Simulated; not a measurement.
# Co4Ce2Si4, PBE +U: a self-consistent calculation at fixed positions

Program: an electronic-structure code (development build), plane waves with its own PAW datasets. The cell is a known structure type with other elements put in, at an estimated volume. It was generated, and needn't be a real material.

## Input

Lengths are in Å, energies in eV and positions fractional. Keys for the starting density, mixing and convergence are left out.

```yaml
crystal:
  lattice:
    - [4.05308907, 4.05308907, 0.0]
    - [6.07963361, 2.02654454, -4.81026768]
    - [2.02654454, 6.07963361, -4.81026768]
  atoms:
    - { symbol: Co, position: [0.25, 0.0, 0.5], spin: 3.0 }
    - { symbol: Co, position: [0.75, 0.5, 0.0], spin: 3.0 }
    - { symbol: Co, position: [0.25, 0.5, 0.0], spin: 3.0 }
    - { symbol: Co, position: [0.75, 0.0, 0.5], spin: 3.0 }
    - { symbol: Ce, position: [0.0, 0.0, 0.0], spin: 1.0 }
    - { symbol: Ce, position: [0.5, 0.5, 0.5], spin: 1.0 }
    - { symbol: Si, position: [0.242, 0.129, 0.129], spin: 0.0 }
    - { symbol: Si, position: [0.742, 0.629, 0.629], spin: 0.0 }
    - { symbol: Si, position: [0.258, 0.371, 0.371], spin: 0.0 }
    - { symbol: Si, position: [0.758, 0.871, 0.871], spin: 0.0 }
kpoints:
  mp_grid: { grid: [5, 4, 4], shift: [0.5, 0.0, 0.0] }
magnetization:
  spin_polarized: true
scf:
  occupations: { method: fermi_dirac, width: 0.0923 }
hamiltonian:
  pseudopotentials: { kind: paw }
  xc: pbe
  hubbard:
    projectors: all-electron-ortho-atomic
    sites:
      - { species: Ce, l: f, u_eff: 6.65 }
      - { species: Co, l: d, u_eff: 5.78 }
basis:
  ecutwfc: 420
```

## Result

- Free energy: -36191.6841 eV per cell, -3619.1684 eV per atom (its zero depends on the PAW datasets)
- Energy extrapolated to zero smearing: -36191.6374 eV per cell
- Valence electrons: 108
- k-points at the start of the run: 42 (the crystal's symmetry wasn't imposed)
- Spin: collinear
- Total spin moment of the cell: about 0.0 μB

Electrons near each atom are the smooth valence density's integral over a sphere (radii in Å: Co 1.39, Ce 1.40, Si 1.40). The spheres may overlap, only waves up to 11 Å⁻¹ are summed, and the values aren't ionic charges. The spin moments are the program's own, from other spheres that don't overlap.

| Atom | Electrons | Spin moment, μB |
|---|---|---|
| Co 1 | 16.84 | 1.77 |
| Co 2 | 16.84 | 1.77 |
| Co 3 | 16.84 | -1.77 |
| Co 4 | 16.84 | -1.77 |
| Ce 5 | 9.42 | -0.98 |
| Ce 6 | 9.42 | 0.98 |
| Si 7 | 3.71 | 0.00 |
| Si 8 | 3.71 | 0.00 |
| Si 9 | 3.71 | 0.00 |
| Si 10 | 3.71 | 0.00 |

Long-wave Fourier components of the smooth valence density, as its integral over the cell times exp(-iG·r), in electrons:

| h k l | d, Å | Re | Im |
|---|---|---|---|
| 0 1 1 | 4.810 | -44.2 | 0.00 |
| 1 1 2 | 3.735 | 7.66 | 0.00 |
| 1 2 1 | 3.735 | 7.66 | 0.00 |
| 1 0 1 | 3.735 | 7.66 | 0.00 |
| 1 1 0 | 3.735 | 7.66 | 0.00 |
| 2 2 2 | 2.866 | -37.0 | 0.00 |
| 0 1 -1 | 2.866 | -37.0 | 0.00 |
| 1 2 3 | 2.515 | 8.07 | 0.00 |
| 1 3 2 | 2.515 | 8.11 | 0.00 |
| 1 0 -1 | 2.515 | 8.12 | 0.00 |
| 1 -1 0 | 2.515 | 8.07 | 0.00 |
| 2 3 3 | 2.462 | 50.7 | 0.00 |
| 0 0 2 | 2.462 | 50.7 | 0.00 |
| 0 2 0 | 2.462 | 50.7 | 0.00 |

This state isn't known to be the ground state. An open f shell has many self-consistent states, and a run often ends in a higher one.
